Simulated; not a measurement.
# Zn2Sb2, r2SCAN: a self-consistent calculation at fixed positions

Program: an electronic-structure code (development build), plane waves with its own PAW datasets. The cell is a crystal's, with a point defect. It was generated, and needn't be a real material.

## Input

Lengths are in Å, energies in eV and positions fractional. Keys for the starting density, mixing and convergence are left out.

```yaml
crystal:
  lattice:
    - [4.441116, 0.022704, -0.148499]
    - [-2.200896, 3.800774, -0.011915]
    - [-0.249583, -0.16722, 7.28745]
  atoms:
    - { symbol: Zn, position: [0.32431, 0.672812, 0.604392] }
    - { symbol: Zn, position: [0.710588, 0.396475, 0.388045] }
    - { symbol: Sb, position: [0.387221, 0.723026, 0.195837] }
    - { symbol: Sb, position: [0.704066, 0.375577, 0.7414] }
kpoints:
  mp_grid: { grid: [5, 5, 3], shift: [0.0, 0.0, 0.5] }
magnetization:
  spin_polarized: false
scf:
  occupations: { method: gaussian, width: 0.0591 }
  lower_state_search: "off"
hamiltonian:
  pseudopotentials: { kind: paw }
  xc: r2scan
basis:
  ecutwfc: 500
```

## Result

- Free energy: -19648.5663 eV per cell, -4912.1416 eV per atom (its zero depends on the PAW datasets)
- Energy extrapolated to zero smearing: -19648.5651 eV per cell
- Valence electrons: 54
- k-points at the start of the run: 38
- Spin: not polarised

Electrons near each atom are the smooth valence density's integral over a sphere (radii in Å: Zn 1.40, Sb 1.40). The spheres may overlap, only waves up to 11 Å⁻¹ are summed, and the values aren't ionic charges.

| Atom | Electrons |
|---|---|
| Zn 1 | 11.16 |
| Zn 2 | 11.17 |
| Sb 3 | 12.90 |
| Sb 4 | 13.07 |

Long-wave Fourier components of the smooth valence density, as its integral over the cell times exp(-iG·r), in electrons:

| h k l | d, Å | Re | Im |
|---|---|---|---|
| 0 0 1 | 7.269 | -13.5 | 0.36 |
| 1 0 0 | 3.845 | -17.6 | 4.01 |
| 1 -1 0 | 3.818 | -19.5 | -1.27 |
| 0 1 0 | 3.809 | -21.1 | 5.54 |
| 0 0 2 | 3.635 | -14.1 | -7.31 |
| 1 0 -1 | 3.519 | 7.59 | -6.21 |
| 0 1 -1 | 3.438 | 1.03 | 4.77 |
| 1 -1 -1 | 3.431 | -1.29 | 4.59 |
| 1 -1 1 | 3.332 | 11.8 | 2.89 |
| 0 1 1 | 3.313 | 15.8 | -1.84 |
| 1 0 1 | 3.290 | -2.06 | 0.23 |
| 1 0 -2 | 2.755 | 22.9 | -9.91 |
| 0 1 -2 | 2.691 | -11.0 | 1.62 |
| 1 -1 -2 | 2.680 | -11.6 | -2.26 |

This state isn't known to be the ground state.
